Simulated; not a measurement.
# VF6Cs2Tl, PBE: a self-consistent calculation at fixed positions

Program: an electronic-structure code (development build), plane waves with its own PAW datasets. The cell is a slab in vacuum. It was generated, and needn't be a real material.

## Input

Lengths are in Å, energies in eV and positions fractional. Keys for the starting density, mixing and convergence are left out.

```yaml
crystal:
  lattice:
    - [6.43895, 0.0, 0.0]
    - [3.237886, -5.437166, 0.0]
    - [0.0, 0.0, 15.915471]
  atoms:
    - { symbol: V, position: [0.344929, 0.247353, 0.291727] }
    - { symbol: F, position: [0.252489, 0.805632, 0.038249] }
    - { symbol: F, position: [0.848312, 0.232827, 0.030496] }
    - { symbol: F, position: [0.033986, 0.403035, 0.224214] }
    - { symbol: F, position: [0.452624, 0.009422, 0.225107] }
    - { symbol: F, position: [0.476842, 0.413038, 0.224139] }
    - { symbol: F, position: [0.831568, 0.81908, 0.02998] }
    - { symbol: Cs, position: [0.31492, 0.296477, 0.05428] }
    - { symbol: Cs, position: [0.988839, 0.936041, 0.214574] }
    - { symbol: Tl, position: [0.634156, 0.631956, 0.121851] }
kpoints:
  mp_grid: { grid: [3, 4, 1], shift: [0.5, 0.0, 0.0] }
magnetization:
  spin_polarized: true
scf:
  occupations: { method: fermi_dirac }
hamiltonian:
  pseudopotentials: { kind: paw }
  xc: pbe
basis:
  ecutwfc: 420
```

## Result

- Free energy: -30549.6362 eV per cell, -3054.9636 eV per atom (its zero depends on the PAW datasets)
- Energy extrapolated to zero smearing: -30549.5644 eV per cell
- Valence electrons: 86
- k-points at the start of the run: 7
- Spin: collinear
- Total spin moment of the cell: about 3.6 μB

Electrons near each atom are the smooth valence density's integral over a sphere (radii in Å: V 1.40, F 0.96, Cs 1.40, Tl 1.40). The spheres may overlap, only waves up to 11 Å⁻¹ are summed, and the values aren't ionic charges. The spin moments are the program's own, from other spheres that don't overlap.

| Atom | Electrons | Spin moment, μB |
|---|---|---|
| V 1 | 12.88 | 1.61 |
| F 2 | 6.56 | 0.16 |
| F 3 | 6.54 | 0.22 |
| F 4 | 6.66 | 0.01 |
| F 5 | 6.80 | 0.02 |
| F 6 | 6.68 | 0.01 |
| F 7 | 6.55 | 0.20 |
| Cs 8 | 6.69 | 0.00 |
| Cs 9 | 6.68 | 0.00 |
| Tl 10 | 11.10 | 0.06 |

Long-wave Fourier components of the smooth valence density, as its integral over the cell times exp(-iG·r), in electrons:

| h k l | d, Å | Re | Im |
|---|---|---|---|
| 0 0 1 | 15.915 | 39.9 | -56.9 |
| 0 0 2 | 7.958 | -11.1 | -28.4 |
| 1 1 0 | 5.549 | -8.65 | 2.29 |
| 1 0 0 | 5.532 | -8.61 | -6.16 |
| 0 1 0 | 5.437 | -1.68 | -8.67 |
| 0 0 3 | 5.305 | 7.22 | 5.64 |
| 1 1 1 | 5.239 | 7.78 | 6.49 |
| 1 1 -1 | 5.239 | 2.72 | -15.9 |
| 1 0 1 | 5.226 | -6.71 | 17.0 |
| 1 0 -1 | 5.226 | 10.1 | -3.87 |
| 0 1 1 | 5.145 | -11.4 | 10.8 |
| 0 1 -1 | 5.145 | 10.5 | 4.46 |
| 1 1 2 | 4.551 | 4.58 | -8.94 |
| 1 1 -2 | 4.551 | 23.0 | -0.86 |

This state isn't known to be the ground state.
